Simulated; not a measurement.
# Se2Co2, PBE: a self-consistent calculation at fixed positions

Program: an electronic-structure code (development build), plane waves with its own PAW datasets. The cell is strained, with displaced atoms. It was generated, and needn't be a real material.

## Input

Lengths are in Å, energies in eV and positions fractional. Keys for the starting density, mixing and convergence are left out.

```yaml
crystal:
  lattice:
    - [1.825033, 3.070109, -0.039767]
    - [-1.725898, 3.012873, -0.093887]
    - [0.077741, -0.110845, 5.105327]
  atoms:
    - { symbol: Se, position: [0.448232, 0.243138, 0.202521] }
    - { symbol: Se, position: [0.660947, 0.753072, 0.723886] }
    - { symbol: Co, position: [0.998068, 0.010591, 0.035654] }
    - { symbol: Co, position: [0.0071, 0.994067, 0.464919] }
kpoints:
  mp_grid: { grid: [6, 6, 4], shift: [0.5, 0.0, 0.5] }
magnetization:
  spin_polarized: false
scf:
  occupations: { method: fermi_dirac, width: 0.0921 }
  lower_state_search: "off"
hamiltonian:
  pseudopotentials: { kind: paw }
  xc: pbe
basis:
  ecutwfc: 420
```

## Result

- Free energy: -21188.6753 eV per cell, -5297.1688 eV per atom (its zero depends on the PAW datasets)
- Energy extrapolated to zero smearing: -21188.6175 eV per cell
- Valence electrons: 66
- k-points at the start of the run: 72
- Spin: not polarised

Electrons near each atom are the smooth valence density's integral over a sphere (radii in Å: Se 1.40, Co 1.39). The spheres may overlap, only waves up to 11 Å⁻¹ are summed, and the values aren't ionic charges.

| Atom | Electrons |
|---|---|
| Se 1 | 16.02 |
| Se 2 | 15.24 |
| Co 3 | 17.78 |
| Co 4 | 17.23 |

Long-wave Fourier components of the smooth valence density, as the integral over the cell of the density times exp(-iG·r), in electrons:

| h k l | d, Å | Re | Im |
|---|---|---|---|
| 0 0 1 | 5.100 | 1.77 | -6.27 |
| 1 0 0 | 3.110 | 9.36 | 5.53 |
| 1 1 0 | 3.038 | 12.1 | 3.85 |
| 0 1 0 | 3.020 | 26.0 | -0.38 |
| 1 1 -1 | 2.663 | -13.5 | 13.3 |
| 1 0 1 | 2.661 | -13.3 | -3.09 |
| 0 1 -1 | 2.656 | 19.5 | -0.28 |
| 1 0 -1 | 2.649 | 9.54 | -0.18 |
| 1 1 1 | 2.561 | 13.8 | -7.08 |
| 0 0 2 | 2.550 | 3.65 | -8.70 |
| 0 1 1 | 2.545 | -18.7 | -10.9 |
| 1 1 -2 | 1.997 | 23.3 | -6.31 |
| 0 1 -2 | 1.997 | 19.2 | -0.84 |
| 1 0 2 | 1.976 | 28.0 | 0.96 |

This state isn't known to be the ground state. Spin polarisation was switched off, and a magnetic state may lie much lower.
